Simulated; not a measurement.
# Eu2Se2Cl2C, r2SCAN +U: a self-consistent calculation at fixed positions

Program: an electronic-structure code (development build), plane waves with its own PAW datasets. The cell is disordered. It was generated, and needn't be a real material.

## Input

Lengths are in Å, energies in eV and positions fractional. Keys for the starting density, mixing and convergence are left out.

```yaml
crystal:
  lattice:
    - [5.43951, -1.529043, -0.401451]
    - [-0.924375, 5.965422, 0.020032]
    - [-0.062737, 0.723159, 5.961475]
  atoms:
    - { symbol: Eu, position: [0.092992, 0.770963, 0.687262] }
    - { symbol: Eu, position: [0.379295, 0.412551, 0.41783] }
    - { symbol: Se, position: [0.925643, 0.581987, 0.190951] }
    - { symbol: Se, position: [0.595014, 0.133792, 0.985252] }
    - { symbol: Cl, position: [0.566338, 0.669998, 0.926994] }
    - { symbol: Cl, position: [0.059828, 0.232908, 0.852122] }
    - { symbol: C, position: [0.797807, 0.216144, 0.459555] }
kpoints:
  mp_grid: { grid: [4, 4, 3], shift: [0.5, 0.0, 0.0] }
magnetization:
  spin_polarized: false
scf:
  occupations: { method: fermi_dirac }
hamiltonian:
  pseudopotentials: { kind: paw }
  xc: r2scan
  hubbard: { projectors: atomic, sites: [{ species: Eu, l: f, u_eff: 6.55 }] }
basis:
  ecutwfc: 500
```

## Result

- Free energy: -30918.0206 eV per cell, -4416.8601 eV per atom (its zero depends on the PAW datasets)
- Energy extrapolated to zero smearing: -30917.8828 eV per cell
- Valence electrons: 84
- k-points at the start of the run: 24
- Spin: not polarised

Electrons near each atom are the smooth valence density's integral over a sphere (radii in Å: Eu 1.40, Se 1.40, Cl 1.28, C 1.06). The spheres may overlap, only waves up to 11 Å⁻¹ are summed, and the values aren't ionic charges.

| Atom | Electrons |
|---|---|
| Eu 1 | 14.46 |
| Eu 2 | 14.45 |
| Se 3 | 14.95 |
| Se 4 | 14.78 |
| Cl 5 | 6.22 |
| Cl 6 | 6.19 |
| C 7 | 3.08 |

Eigenvalues of the Hubbard occupation matrices (for one spin):

- Eu 1 4f: 0.00 0.00 0.01 0.15 1.00 1.00 1.00
- Eu 2 4f: 0.00 0.00 0.01 0.15 1.00 1.00 1.00

Long-wave Fourier components of the smooth valence density, as its integral over the cell times exp(-iG·r), in electrons:

| h k l | d, Å | Re | Im |
|---|---|---|---|
| 0 0 1 | 5.945 | 7.41 | 0.37 |
| 0 1 0 | 5.475 | -14.0 | -1.28 |
| 1 0 0 | 5.144 | 3.43 | 0.94 |
| 1 -1 0 | 4.860 | -9.95 | -13.9 |
| 0 1 1 | 4.210 | 4.59 | 14.5 |
| 1 -1 -1 | 4.051 | -12.7 | -0.42 |
| 1 0 -1 | 4.029 | -12.9 | 13.6 |
| 0 1 -1 | 3.866 | 15.5 | -18.8 |
| 1 0 1 | 3.765 | 2.91 | 18.6 |
| 1 -1 1 | 3.528 | -17.5 | -2.11 |
| 1 1 0 | 3.163 | -1.92 | 21.3 |
| 0 0 2 | 2.973 | 3.78 | 3.55 |
| 1 -2 0 | 2.967 | -25.9 | 4.37 |
| 2 -1 0 | 2.807 | -6.30 | -25.6 |

This state isn't known to be the ground state.
